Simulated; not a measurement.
# Nb6Sn2, r2SCAN: a self-consistent calculation at fixed positions

Program: an electronic-structure code (development build), plane waves with its own PAW datasets. The cell is a known structure type with other elements put in, at an estimated volume. It was generated, and needn't be a real material.

## Input

Lengths are in Å, energies in eV and positions fractional. Keys for the starting density, mixing and convergence are left out.

```yaml
crystal:
  lattice:
    - [5.147846, 0.0, 0.0]
    - [0.0, 5.147846, 0.0]
    - [0.0, 0.0, 5.147846]
  atoms:
    - { symbol: Nb, position: [0.25, 0.0, 0.5] }
    - { symbol: Nb, position: [0.5, 0.75, 0.0] }
    - { symbol: Nb, position: [0.75, 0.0, 0.5] }
    - { symbol: Nb, position: [0.5, 0.25, 0.0] }
    - { symbol: Nb, position: [0.0, 0.5, 0.75] }
    - { symbol: Nb, position: [0.0, 0.5, 0.25] }
    - { symbol: Sn, position: [0.0, 0.0, 0.0] }
    - { symbol: Sn, position: [0.5, 0.5, 0.5] }
kpoints:
  mp_grid: { grid: [4, 4, 4], shift: [0.0, 0.0, 0.0] }
magnetization:
  spin_polarized: false
scf:
  occupations: { method: fermi_dirac, width: 0.0117 }
  lower_state_search: "off"
hamiltonian:
  pseudopotentials: { kind: paw }
  xc: r2scan
basis:
  ecutwfc: 500
```

## Result

- Free energy: -39460.2375 eV per cell, -4932.5297 eV per atom (its zero depends on the PAW datasets)
- Energy extrapolated to zero smearing: -39460.2334 eV per cell
- Valence electrons: 106
- k-points at the start of the run: 10
- Spin: not polarised

Electrons near each atom are the smooth valence density's integral over a sphere (radii in Å: Nb 1.40, Sn 1.40). The spheres may overlap, only waves up to 11 Å⁻¹ are summed, and the values aren't ionic charges.

| Atom | Electrons |
|---|---|
| Nb 1 | 11.62 |
| Nb 2 | 11.62 |
| Nb 3 | 11.62 |
| Nb 4 | 11.62 |
| Nb 5 | 11.62 |
| Nb 6 | 11.62 |
| Sn 7 | 12.77 |
| Sn 8 | 12.77 |

Long-wave Fourier components of the smooth valence density, as its integral over the cell times exp(-iG·r), in electrons:

| h k l | d, Å | Re | Im |
|---|---|---|---|
| 0 1 1 | 3.640 | 2.48 | 0.00 |
| 0 1 -1 | 3.640 | 2.48 | 0.00 |
| 1 0 1 | 3.640 | 2.48 | 0.00 |
| 1 0 -1 | 3.640 | 2.48 | 0.00 |
| 1 1 0 | 3.640 | 2.48 | 0.00 |
| 1 -1 0 | 3.640 | 2.48 | 0.00 |
| 0 0 2 | 2.574 | 25.3 | 0.00 |
| 0 2 0 | 2.574 | 25.3 | 0.00 |
| 2 0 0 | 2.574 | 25.3 | 0.00 |
| 0 1 2 | 2.302 | 18.8 | 0.00 |
| 0 1 -2 | 2.302 | 18.8 | 0.00 |
| 0 2 1 | 2.302 | -18.8 | 0.00 |
| 0 2 -1 | 2.302 | -18.8 | 0.00 |
| 1 0 2 | 2.302 | -18.8 | 0.00 |

This state isn't known to be the ground state.
